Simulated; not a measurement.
# Sr2F2Tl2As2, PBE: a self-consistent calculation at fixed positions

Program: an electronic-structure code (development build), plane waves with its own PAW datasets. The cell is a known structure type with other elements put in, at an estimated volume. It was generated, and needn't be a real material.

## Input

Lengths are in Å, energies in eV and positions fractional. Keys for the starting density, mixing and convergence are left out.

```yaml
crystal:
  lattice:
    - [4.319067, 0.0, 0.0]
    - [0.0, 4.319067, 0.0]
    - [0.0, 0.0, 9.654068]
  atoms:
    - { symbol: Sr, position: [0.25, 0.25, 0.3424] }
    - { symbol: Sr, position: [0.75, 0.75, 0.6576] }
    - { symbol: F, position: [0.25, 0.75, 0.5] }
    - { symbol: F, position: [0.75, 0.25, 0.5] }
    - { symbol: Tl, position: [0.25, 0.75, 0.0] }
    - { symbol: Tl, position: [0.75, 0.25, 0.0] }
    - { symbol: As, position: [0.75, 0.75, 0.1642] }
    - { symbol: As, position: [0.25, 0.25, 0.8358] }
kpoints:
  mp_grid: { grid: [4, 4, 2], shift: [0.0, 0.0, 0.5] }
magnetization:
  spin_polarized: false
scf:
  occupations: { method: fermi_dirac }
  lower_state_search: "off"
hamiltonian:
  pseudopotentials: { kind: paw }
  xc: pbe
total_charge: 1
basis:
  ecutwfc: 420
```

## Result

- Free energy: -41321.2810 eV per cell, -5165.1601 eV per atom (its zero depends on the PAW datasets)
- Energy extrapolated to zero smearing: -41321.2636 eV per cell
- Valence electrons: 89
- k-points at the start of the run: 6
- Spin: not polarised

Electrons near each atom are the smooth valence density's integral over a sphere (radii in Å: Sr 1.40, F 0.96, Tl 1.40, As 1.40). The spheres may overlap, only waves up to 11 Å⁻¹ are summed, and the values aren't ionic charges.

| Atom | Electrons |
|---|---|
| Sr 1 | 7.90 |
| Sr 2 | 7.90 |
| F 3 | 6.66 |
| F 4 | 6.66 |
| Tl 5 | 11.51 |
| Tl 6 | 11.51 |
| As 7 | 14.10 |
| As 8 | 14.10 |

Long-wave Fourier components of the smooth valence density, as its integral over the cell times exp(-iG·r), in electrons:

| h k l | d, Å | Re | Im |
|---|---|---|---|
| 0 0 1 | 9.654 | 15.2 | 0.00 |
| 0 0 2 | 4.827 | 15.4 | 0.00 |
| 0 1 1 | 3.942 | 10.1 | 0.00 |
| 0 1 -1 | 3.942 | -10.1 | 0.00 |
| 1 0 1 | 3.942 | 10.1 | 0.00 |
| 1 0 -1 | 3.942 | -10.1 | 0.00 |
| 0 1 2 | 3.219 | 27.7 | 0.00 |
| 0 1 -2 | 3.219 | -27.7 | 0.00 |
| 1 0 2 | 3.219 | 27.7 | 0.00 |
| 1 0 -2 | 3.219 | -27.7 | 0.00 |
| 0 0 3 | 3.218 | -7.89 | 0.00 |
| 1 1 0 | 3.054 | -4.49 | 0.00 |
| 1 -1 0 | 3.054 | 4.49 | 0.00 |
| 1 1 1 | 2.912 | -2.72 | 0.00 |

This state isn't known to be the ground state.
